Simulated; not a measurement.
# Na2MgC2O6, a composed functional: a self-consistent calculation at fixed positions

Program: an electronic-structure code (development build), plane waves with its own PAW datasets. The cell matches entry 9000298 of the Crystallography Open Database, at 1.028 times its volume per atom.

## Input

Lengths are in Å, energies in eV and positions fractional. Keys for the starting density, mixing and convergence are left out.

```yaml
crystal:
  lattice:
    - [2.49429022, 1.44007659, 5.52021453]
    - [-2.49429022, 1.44007659, 5.52021453]
    - [0.0, -2.88016328, 5.52021453]
  atoms:
    - { symbol: Na, position: [0.196, 0.196, 0.196] }
    - { symbol: Na, position: [0.804, 0.804, 0.804] }
    - { symbol: Mg, position: [0.0, 0.0, 0.0] }
    - { symbol: C, position: [0.41, 0.41, 0.41] }
    - { symbol: C, position: [0.59, 0.59, 0.59] }
    - { symbol: O, position: [0.703, 0.209, 0.318] }
    - { symbol: O, position: [0.318, 0.703, 0.209] }
    - { symbol: O, position: [0.209, 0.318, 0.703] }
    - { symbol: O, position: [0.297, 0.791, 0.682] }
    - { symbol: O, position: [0.682, 0.297, 0.791] }
    - { symbol: O, position: [0.791, 0.682, 0.297] }
kpoints:
  mp_grid: { grid: [4, 4, 4], shift: [0.0, 0.0, 0.0] }
magnetization:
  spin_polarized: false
scf:
  occupations: { method: fermi_dirac }
  lower_state_search: "off"
hamiltonian:
  pseudopotentials: { kind: paw }
  xc: { exchange: r2scan, correlation: pbe }
basis:
  ecutwfc: 500
```

## Result

- Free energy: -8825.5159 eV per cell, -802.3196 eV per atom (its zero depends on the PAW datasets)
- Energy extrapolated to zero smearing: -8825.5159 eV per cell
- Valence electrons: 72
- k-points at the start of the run: 14
- Spin: not polarised

Electrons near each atom are the smooth valence density's integral over a sphere (radii in Å: Na 1.40, Mg 1.40, C 1.06, O 0.95). The spheres may overlap, only waves up to 11 Å⁻¹ are summed, and the values aren't ionic charges.

| Atom | Electrons |
|---|---|
| Na 1 | 8.29 |
| Na 2 | 8.29 |
| Mg 3 | 9.53 |
| C 4 | 5.84 |
| C 5 | 5.84 |
| O 6 | 6.02 |
| O 7 | 6.02 |
| O 8 | 6.02 |
| O 9 | 6.02 |
| O 10 | 6.02 |
| O 11 | 6.02 |

Long-wave Fourier components of the smooth valence density, as its integral over the cell times exp(-iG·r), in electrons:

| h k l | d, Å | Re | Im |
|---|---|---|---|
| 1 1 1 | 5.520 | 0.13 | 0.00 |
| 0 1 0 | 4.180 | 3.79 | 0.00 |
| 1 0 0 | 4.180 | 3.79 | 0.00 |
| 0 0 1 | 4.180 | 3.79 | 0.00 |
| 0 1 1 | 3.830 | 7.29 | 0.00 |
| 1 1 0 | 3.830 | 7.29 | 0.00 |
| 1 0 1 | 3.830 | 7.29 | 0.00 |
| 1 2 1 | 2.989 | -1.32 | 0.00 |
| 2 1 1 | 2.989 | -1.32 | 0.00 |
| 1 1 2 | 2.989 | -1.32 | 0.00 |
| 2 2 2 | 2.760 | -15.9 | 0.00 |
| 1 2 2 | 2.628 | 27.8 | 0.00 |
| 2 1 2 | 2.628 | 27.8 | 0.00 |
| 2 2 1 | 2.628 | 27.8 | 0.00 |

This state isn't known to be the ground state.
